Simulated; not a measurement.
# F6TiRb2K, r2SCAN: a self-consistent calculation at fixed positions

Program: an electronic-structure code (development build), plane waves with its own PAW datasets. The cell is a slab in vacuum. It was generated, and needn't be a real material.

## Input

Lengths are in Å, energies in eV and positions fractional. Keys for the starting density, mixing and convergence are left out.

```yaml
crystal:
  lattice:
    - [6.288428, 0.0, 0.0]
    - [3.101099, -5.415317, 0.0]
    - [0.0, 0.0, 14.46799]
  atoms:
    - { symbol: F, position: [0.339936, 0.888183, 0.107545] }
    - { symbol: F, position: [0.924827, 0.263726, 0.104568] }
    - { symbol: F, position: [0.099545, 0.508568, 0.311269] }
    - { symbol: F, position: [0.502327, 0.10169, 0.320987] }
    - { symbol: F, position: [0.47343, 0.586882, 0.301367] }
    - { symbol: F, position: [0.90599, 0.91604, 0.11479] }
    - { symbol: Ti, position: [0.031415, 0.010327, 0.02706] }
    - { symbol: Rb, position: [0.380957, 0.37141, 0.128628] }
    - { symbol: Rb, position: [0.06037, 0.018384, 0.302184] }
    - { symbol: K, position: [0.702125, 0.71335, 0.234076] }
kpoints:
  mp_grid: { grid: [4, 4, 1], shift: [0.5, 0.0, 0.0] }
magnetization:
  spin_polarized: false
scf:
  occupations: { method: methfessel_paxton, width: 0.2182 }
  lower_state_search: "off"
hamiltonian:
  pseudopotentials: { kind: paw }
  xc: r2scan
basis:
  ecutwfc: 500
```

## Result

- Free energy: -15464.9624 eV per cell, -1546.4962 eV per atom (its zero depends on the PAW datasets)
- Energy extrapolated to zero smearing: -15464.9406 eV per cell
- Valence electrons: 81
- k-points at the start of the run: 8
- Spin: not polarised

Electrons near each atom are the smooth valence density's integral over a sphere (radii in Å: F 0.96, Ti 1.40, Rb 1.40, K 1.40). The spheres may overlap, only waves up to 11 Å⁻¹ are summed, and the values aren't ionic charges.

| Atom | Electrons |
|---|---|
| F 1 | 6.69 |
| F 2 | 6.75 |
| F 3 | 6.59 |
| F 4 | 6.59 |
| F 5 | 6.67 |
| F 6 | 6.77 |
| Ti 7 | 11.75 |
| Rb 8 | 7.43 |
| Rb 9 | 7.45 |
| K 10 | 8.00 |

Long-wave Fourier components of the smooth valence density, as the integral over the cell of the density times exp(-iG·r), in electrons:

| h k l | d, Å | Re | Im |
|---|---|---|---|
| 0 0 1 | 14.468 | 23.3 | -57.7 |
| 0 0 2 | 7.234 | -15.1 | -13.5 |
| 1 0 0 | 5.457 | 8.45 | -5.83 |
| 1 1 0 | 5.419 | 11.1 | -3.60 |
| 0 1 0 | 5.415 | 13.1 | 1.60 |
| 1 0 1 | 5.106 | 9.57 | -0.12 |
| 1 0 -1 | 5.106 | 15.7 | -1.39 |
| 1 1 1 | 5.075 | 12.8 | -6.64 |
| 1 1 -1 | 5.075 | 14.7 | -4.15 |
| 0 1 1 | 5.072 | 17.3 | -4.45 |
| 0 1 -1 | 5.072 | 10.2 | 0.78 |
| 0 0 3 | 4.823 | 15.3 | -7.91 |
| 1 0 2 | 4.356 | 14.6 | -9.53 |
| 1 0 -2 | 4.356 | 10.6 | 5.11 |

This state isn't known to be the ground state.
